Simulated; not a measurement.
# Zr2Ti2As2Li2S2H2, a composed functional +U: a self-consistent calculation at fixed positions

Program: an electronic-structure code (development build), plane waves with its own PAW datasets. The cell is a stack of two films. It was generated, and needn't be a real material.

## Input

Lengths are in Å, energies in eV and positions fractional. Keys for the starting density, mixing and convergence are left out.

```yaml
crystal:
  lattice:
    - [7.006545, 0.040095, 0.010963]
    - [0.478114, 3.73884, 0.009658]
    - [0.013155, 0.019765, 8.282791]
  atoms:
    - { symbol: Zr, position: [0.938295, 0.778953, 0.122153] }
    - { symbol: Zr, position: [0.266719, 0.119735, 0.289405] }
    - { symbol: Ti, position: [0.673936, 0.915128, 0.446058] }
    - { symbol: Ti, position: [0.608787, 0.44368, 0.205867] }
    - { symbol: As, position: [0.294173, 0.584367, 0.032042] }
    - { symbol: As, position: [0.917107, 0.293999, 0.379342] }
    - { symbol: Li, position: [0.482222, 0.345393, 0.853022] }
    - { symbol: Li, position: [0.975819, 0.357214, 0.85591] }
    - { symbol: S, position: [0.232345, 0.32816, 0.637337] }
    - { symbol: S, position: [0.733476, 0.836399, 0.84566] }
    - { symbol: H, position: [0.721971, 0.829835, 0.694335] }
    - { symbol: H, position: [0.22692, 0.999038, 0.622659] }
kpoints:
  mp_grid: { grid: [3, 5, 2], shift: [0.5, 0.0, 0.0] }
magnetization:
  spin_polarized: false
scf:
  occupations: { method: fermi_dirac }
  lower_state_search: "off"
hamiltonian:
  pseudopotentials: { kind: paw }
  xc: { exchange: r2scan, correlation: pbe }
  hubbard:
    projectors: all-electron-ortho-atomic
    sites: [{ species: Ti, l: d, u_eff: 6.86 }]
basis:
  ecutwfc: 500
```

## Result

- Free energy: -25372.8776 eV per cell, -2114.4065 eV per atom (its zero depends on the PAW datasets)
- Energy extrapolated to zero smearing: -25372.8079 eV per cell
- Valence electrons: 98
- k-points at the start of the run: 16
- Spin: not polarised

Electrons near each atom are the smooth valence density's integral over a sphere (radii in Å: Zr 1.40, Ti 1.40, As 1.40, Li 1.40, S 1.32, H 0.66). The spheres may overlap, only waves up to 11 Å⁻¹ are summed, and the values aren't ionic charges.

| Atom | Electrons |
|---|---|
| Zr 1 | 10.09 |
| Zr 2 | 9.99 |
| Ti 3 | 10.74 |
| Ti 4 | 10.82 |
| As 5 | 14.39 |
| As 6 | 14.55 |
| Li 7 | 3.12 |
| Li 8 | 2.79 |
| S 9 | 5.62 |
| S 10 | 5.70 |
| H 11 | 0.88 |
| H 12 | 0.86 |

Eigenvalues of the Hubbard occupation matrices (for one spin):

- Ti 3 3d: 0.04 0.06 0.09 0.15 0.94
- Ti 4 3d: 0.06 0.07 0.09 0.23 0.86

Long-wave Fourier components of the smooth valence density, as its integral over the cell times exp(-iG·r), in electrons:

| h k l | d, Å | Re | Im |
|---|---|---|---|
| 0 0 1 | 8.283 | 3.27 | -30.4 |
| 1 0 0 | 6.945 | 3.45 | 3.50 |
| 1 0 1 | 5.328 | 0.13 | -16.2 |
| 1 0 -1 | 5.315 | -7.84 | -9.66 |
| 0 0 2 | 4.141 | 0.31 | 6.75 |
| 0 1 0 | 3.736 | -8.43 | -4.77 |
| 1 0 2 | 3.561 | -11.1 | 0.49 |
| 1 0 -2 | 3.553 | 14.0 | -7.53 |
| 1 1 0 | 3.489 | -1.92 | 3.09 |
| 2 0 0 | 3.472 | -12.5 | 6.51 |
| 0 1 1 | 3.412 | -21.3 | 18.0 |
| 0 1 -1 | 3.400 | -10.5 | 13.6 |
| 1 1 1 | 3.222 | 6.23 | 8.69 |
| 1 1 -1 | 3.209 | 22.3 | 23.2 |

This state isn't known to be the ground state.
